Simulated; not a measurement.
# HCl6, PBE: a self-consistent calculation at fixed positions

Program: an electronic-structure code (development build), plane waves with its own PAW datasets. The cell is a known structure type with other elements put in, then strained and with its atoms displaced. It was generated, and needn't be a real material.

## Input

Lengths are in Å, energies in eV and positions fractional. Keys for the starting density, mixing and convergence are left out.

```yaml
crystal:
  lattice:
    - [2.934559, 5.028866, -0.083421]
    - [-3.005937, 5.070076, -0.072492]
    - [-2.992125, 1.621549, 5.4491]
  atoms:
    - { symbol: H, position: [0.0057, 0.996935, 0.003026] }
    - { symbol: Cl, position: [0.390232, 0.835198, 0.256317] }
    - { symbol: Cl, position: [0.779609, 0.136862, 0.250486] }
    - { symbol: Cl, position: [0.079179, 0.556037, 0.234127] }
    - { symbol: Cl, position: [0.625266, 0.148778, 0.766883] }
    - { symbol: Cl, position: [0.22035, 0.859919, 0.764547] }
    - { symbol: Cl, position: [0.923395, 0.444222, 0.751535] }
kpoints:
  mp_grid: { grid: [4, 4, 4], shift: [0.0, 0.5, 0.0] }
magnetization:
  spin_polarized: false
scf:
  occupations: { method: fermi_dirac }
  lower_state_search: "off"
hamiltonian:
  pseudopotentials: { kind: paw }
  xc: pbe
basis:
  ecutwfc: 420
```

## Result

- Free energy: -6486.9393 eV per cell, -926.7056 eV per atom (its zero depends on the PAW datasets)
- Energy extrapolated to zero smearing: -6486.6620 eV per cell
- Valence electrons: 43
- k-points at the start of the run: 32
- Spin: not polarised

Electrons near each atom are the smooth valence density's integral over a sphere (radii in Å: H 0.66, Cl 1.28). The spheres may overlap, only waves up to 11 Å⁻¹ are summed, and the values aren't ionic charges.

| Atom | Electrons |
|---|---|
| H 1 | 0.36 |
| Cl 2 | 5.88 |
| Cl 3 | 5.87 |
| Cl 4 | 5.88 |
| Cl 5 | 5.88 |
| Cl 6 | 5.88 |
| Cl 7 | 5.88 |

Long-wave Fourier components of the smooth valence density, as its integral over the cell times exp(-iG·r), in electrons:

| h k l | d, Å | Re | Im |
|---|---|---|---|
| 0 0 1 | 5.468 | 2.24 | -0.05 |
| 0 1 1 | 4.898 | 5.03 | 0.21 |
| 1 1 0 | 4.866 | 4.47 | 0.14 |
| 1 0 0 | 4.834 | 4.16 | 0.28 |
| 0 1 0 | 4.386 | 3.22 | 0.36 |
| 1 0 -1 | 4.361 | 2.54 | -0.59 |
| 1 1 1 | 4.241 | 3.12 | 0.70 |
| 1 1 -1 | 3.231 | -1.31 | 0.67 |
| 0 1 2 | 3.189 | -1.24 | 1.42 |
| 1 0 1 | 3.164 | -0.42 | 0.14 |
| 1 -1 -1 | 2.970 | -8.03 | -0.11 |
| 1 2 1 | 2.946 | -10.2 | -0.10 |
| 2 1 0 | 2.910 | -8.25 | 0.24 |
| 0 1 -1 | 2.782 | -2.10 | -0.22 |

This state isn't known to be the ground state.
